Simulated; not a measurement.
# Ba2Ga4O8, a composed functional: a self-consistent calculation at fixed positions

Program: an electronic-structure code (development build), plane waves with its own PAW datasets. The cell is a known structure type with other elements put in, then strained and with its atoms displaced. It was generated, and needn't be a real material.

## Input

Lengths are in Å, energies in eV and positions fractional. Keys for the starting density, mixing and convergence are left out.

```yaml
crystal:
  lattice:
    - [-0.040288, 6.464793, -0.093927]
    - [6.487384, -0.040288, -0.039679]
    - [3.255179, 3.287127, -5.330784]
  atoms:
    - { symbol: Ba, position: [0.394139, 0.127425, 0.731951] }
    - { symbol: Ba, position: [0.633417, 0.85939, 0.259003] }
    - { symbol: Ga, position: [0.530071, 0.475769, 0.989445] }
    - { symbol: Ga, position: [0.991335, 0.486816, 0.487415] }
    - { symbol: Ga, position: [0.98488, 0.499837, 0.021052] }
    - { symbol: Ga, position: [0.953756, 0.98815, 0.52693] }
    - { symbol: O, position: [0.344352, 0.478853, 0.376116] }
    - { symbol: O, position: [0.977265, 0.307668, 0.838891] }
    - { symbol: O, position: [0.819373, 0.178053, 0.334932] }
    - { symbol: O, position: [0.673265, 0.84158, 0.851159] }
    - { symbol: O, position: [0.65461, 0.541904, 0.637454] }
    - { symbol: O, position: [0.028914, 0.683828, 0.139606] }
    - { symbol: O, position: [0.18132, 0.845438, 0.659762] }
    - { symbol: O, position: [0.281352, 0.166109, 0.162501] }
kpoints:
  mp_grid: { grid: [4, 4, 4], shift: [0.5, 0.5, 0.5] }
magnetization:
  spin_polarized: false
scf:
  occupations: { method: fermi_dirac }
  lower_state_search: "off"
hamiltonian:
  pseudopotentials: { kind: paw }
  xc: { exchange: r2scan, correlation: pbe }
basis:
  ecutwfc: 500
```

## Result

- Free energy: -31640.0812 eV per cell, -2260.0058 eV per atom (its zero depends on the PAW datasets)
- Energy extrapolated to zero smearing: -31640.0809 eV per cell
- Valence electrons: 120
- k-points at the start of the run: 32
- Spin: not polarised

Electrons near each atom are the smooth valence density's integral over a sphere (radii in Å: Ba 1.40, Ga 1.40, O 0.95). The spheres may overlap, only waves up to 11 Å⁻¹ are summed, and the values aren't ionic charges.

| Atom | Electrons |
|---|---|
| Ba 1 | 7.38 |
| Ba 2 | 7.40 |
| Ga 3 | 11.93 |
| Ga 4 | 11.97 |
| Ga 5 | 12.30 |
| Ga 6 | 12.40 |
| O 7 | 5.58 |
| O 8 | 5.55 |
| O 9 | 5.71 |
| O 10 | 5.68 |
| O 11 | 5.66 |
| O 12 | 5.70 |
| O 13 | 5.59 |
| O 14 | 5.60 |

Long-wave Fourier components of the smooth valence density, as the integral over the cell of the density times exp(-iG·r), in electrons:

| h k l | d, Å | Re | Im |
|---|---|---|---|
| 1 0 1 | 5.579 | -13.9 | -3.02 |
| 0 1 1 | 5.553 | -16.7 | 3.46 |
| 0 1 0 | 5.492 | -16.7 | -1.38 |
| 1 0 0 | 5.438 | 17.8 | 6.90 |
| 0 0 1 | 5.262 | -1.75 | 0.66 |
| 1 -1 0 | 4.607 | 2.03 | -0.54 |
| 1 1 1 | 4.549 | -1.17 | 0.69 |
| 1 1 2 | 3.492 | 6.38 | 3.10 |
| 1 -1 1 | 3.487 | 5.94 | -2.78 |
| 1 -1 -1 | 3.446 | -8.97 | -8.89 |
| 1 1 0 | 3.393 | -7.29 | -0.86 |
| 0 2 1 | 3.243 | -19.4 | 1.89 |
| 2 0 1 | 3.231 | 14.9 | -6.49 |
| 1 0 2 | 3.121 | 9.65 | -1.54 |

This state isn't known to be the ground state.
